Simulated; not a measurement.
# Co2Sb2S2, B3LYP: a self-consistent calculation at fixed positions

Program: an electronic-structure code (development build), plane waves with its own PAW datasets. The cell matches entry 9004093 of the Crystallography Open Database, at 1.039 times its volume per atom.

## Input

Lengths are in Å, energies in eV and positions fractional. Keys for the starting density, mixing and convergence are left out.

```yaml
crystal:
  lattice:
    - [4.93502, 0.0, 0.0]
    - [0.0, 5.92648, 0.0]
    - [0.0, 0.0, 3.65392]
  atoms:
    - { symbol: Co, position: [0.2806, 0.0, 0.0], spin: 3.0 }
    - { symbol: Co, position: [0.7194, 0.5, 0.5], spin: 3.0 }
    - { symbol: Sb, position: [0.0412, 0.374, 0.0] }
    - { symbol: Sb, position: [0.9588, 0.874, 0.5] }
    - { symbol: S, position: [0.454, 0.6337, 0.0] }
    - { symbol: S, position: [0.546, 0.1337, 0.5] }
kpoints:
  mp_grid: { grid: [2, 2, 3], shift: [0, 0, 0] }
magnetization:
  spin_polarized: true
scf:
  occupations: { method: fermi_dirac }
hamiltonian:
  pseudopotentials: { kind: paw }
  xc: b3lyp
basis:
  ecutwfc: 420
```

## Result

The hybrid ran on the mesh above. Its free energy and density were then corrected to a 4×3×5 mesh, by adding the change that a BLYP run showed between the two meshes.

- Free energy: -25076.8301 eV per cell, -4179.4717 eV per atom (its zero depends on the PAW datasets)
- Valence electrons: 76
- k-points at the start of the run: 8
- Spin: collinear, with every site's spin moment under 0.01 μB

Electrons near each atom are the smooth valence density's integral over a sphere (radii in Å: Co 1.39, Sb 1.40, S 1.32). The spheres may overlap, only waves up to 11 Å⁻¹ are summed, and the values aren't ionic charges.

| Atom | Electrons |
|---|---|
| Co 1 | 17.00 |
| Co 2 | 17.00 |
| Sb 3 | 13.22 |
| Sb 4 | 13.22 |
| S 5 | 5.45 |
| S 6 | 5.45 |

Long-wave Fourier components of the smooth valence density, as its integral over the cell times exp(-iG·r), in electrons:

| h k l | d, Å | Re | Im |
|---|---|---|---|
| 1 0 0 | 4.935 | 8.91 | 0.00 |
| 1 1 0 | 3.792 | -2.31 | -22.4 |
| 1 -1 0 | 3.792 | 2.31 | -22.4 |
| 0 1 1 | 3.110 | 9.28 | -8.87 |
| 0 1 -1 | 3.110 | 9.28 | -8.87 |
| 0 2 0 | 2.963 | 24.4 | 12.4 |
| 1 0 1 | 2.937 | 0.00 | -30.6 |
| 1 0 -1 | 2.937 | 0.00 | -30.6 |
| 1 1 1 | 2.631 | -12.5 | -13.7 |
| 1 1 -1 | 2.631 | -12.5 | -13.7 |
| 1 -1 1 | 2.631 | -12.5 | 13.7 |
| 1 -1 -1 | 2.631 | -12.5 | 13.7 |
| 1 2 0 | 2.541 | -4.08 | 18.4 |
| 1 -2 0 | 2.541 | -4.08 | -18.4 |

This state isn't known to be the ground state. A hybrid can settle in a wrong state on a partly filled d or f shell, so these values are doubtful.
